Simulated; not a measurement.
# Rh3LaB2, a composed functional: a self-consistent calculation at fixed positions

Program: an electronic-structure code (development build), plane waves with its own PAW datasets. The cell is strained, with displaced atoms. It was generated, and needn't be a real material.

## Input

Lengths are in Å, energies in eV and positions fractional. Keys for the starting density, mixing and convergence are left out.

```yaml
crystal:
  lattice:
    - [5.438362, 0.000691, 0.00204]
    - [-2.718583, 4.699751, -0.004654]
    - [0.001168, -0.002404, 3.115876]
  atoms:
    - { symbol: Rh, position: [0.491465, 0.058247, 0.502559] }
    - { symbol: Rh, position: [0.462357, 0.476277, 0.424583] }
    - { symbol: Rh, position: [0.968165, 0.460485, 0.440358] }
    - { symbol: La, position: [0.028049, 0.96628, 0.958149] }
    - { symbol: B, position: [0.328731, 0.674464, 0.954422] }
    - { symbol: B, position: [0.699492, 0.359144, 0.037089] }
kpoints:
  mp_grid: { grid: [2, 2, 4], shift: [0, 0, 0] }
magnetization:
  spin_polarized: false
scf:
  occupations: { method: fermi_dirac, width: 0.0193 }
hamiltonian:
  pseudopotentials: { kind: paw }
  xc:
    exchange: pbe
    correlation: pbe
    exx: { coeff: 0.358, omega: 0.248 }
basis:
  ecutwfc: 420
```

## Result

The hybrid ran on the mesh above. Its free energy and density were then corrected to a 4×4×6 mesh, by adding the change that a PBE run showed between the two meshes.

- Free energy: -25787.5526 eV per cell, -4297.9254 eV per atom (its zero depends on the PAW datasets)
- Valence electrons: 68
- k-points at the start of the run: 12
- Spin: not polarised

Electrons near each atom are the smooth valence density's integral over a sphere (radii in Å: Rh 1.40, La 1.40, B 1.15). The spheres may overlap, only waves up to 11 Å⁻¹ are summed, and the values aren't ionic charges.

| Atom | Electrons |
|---|---|
| Rh 1 | 16.97 |
| Rh 2 | 16.84 |
| Rh 3 | 17.04 |
| La 4 | 8.41 |
| B 5 | 2.76 |
| B 6 | 3.62 |

Long-wave Fourier components of the smooth valence density, as its integral over the cell times exp(-iG·r), in electrons:

| h k l | d, Å | Re | Im |
|---|---|---|---|
| 1 0 0 | 4.708 | -8.70 | -2.34 |
| 1 -1 0 | 4.707 | -8.70 | -6.53 |
| 0 1 0 | 4.700 | -9.86 | -8.82 |
| 0 0 1 | 3.116 | -24.3 | -7.84 |
| 2 -1 0 | 2.719 | -5.47 | -2.17 |
| 1 1 0 | 2.715 | -3.83 | 2.04 |
| 1 -2 0 | 2.715 | -2.59 | -10.8 |
| 1 -1 1 | 2.600 | 11.0 | 1.31 |
| 0 1 -1 | 2.599 | 11.7 | -1.15 |
| 1 0 -1 | 2.599 | 10.7 | -0.99 |
| 1 0 1 | 2.598 | 11.4 | 1.68 |
| 1 -1 -1 | 2.596 | 10.1 | 1.80 |
| 0 1 1 | 2.595 | 7.59 | 16.0 |
| 2 0 0 | 2.354 | 24.5 | 7.38 |

This state isn't known to be the ground state.
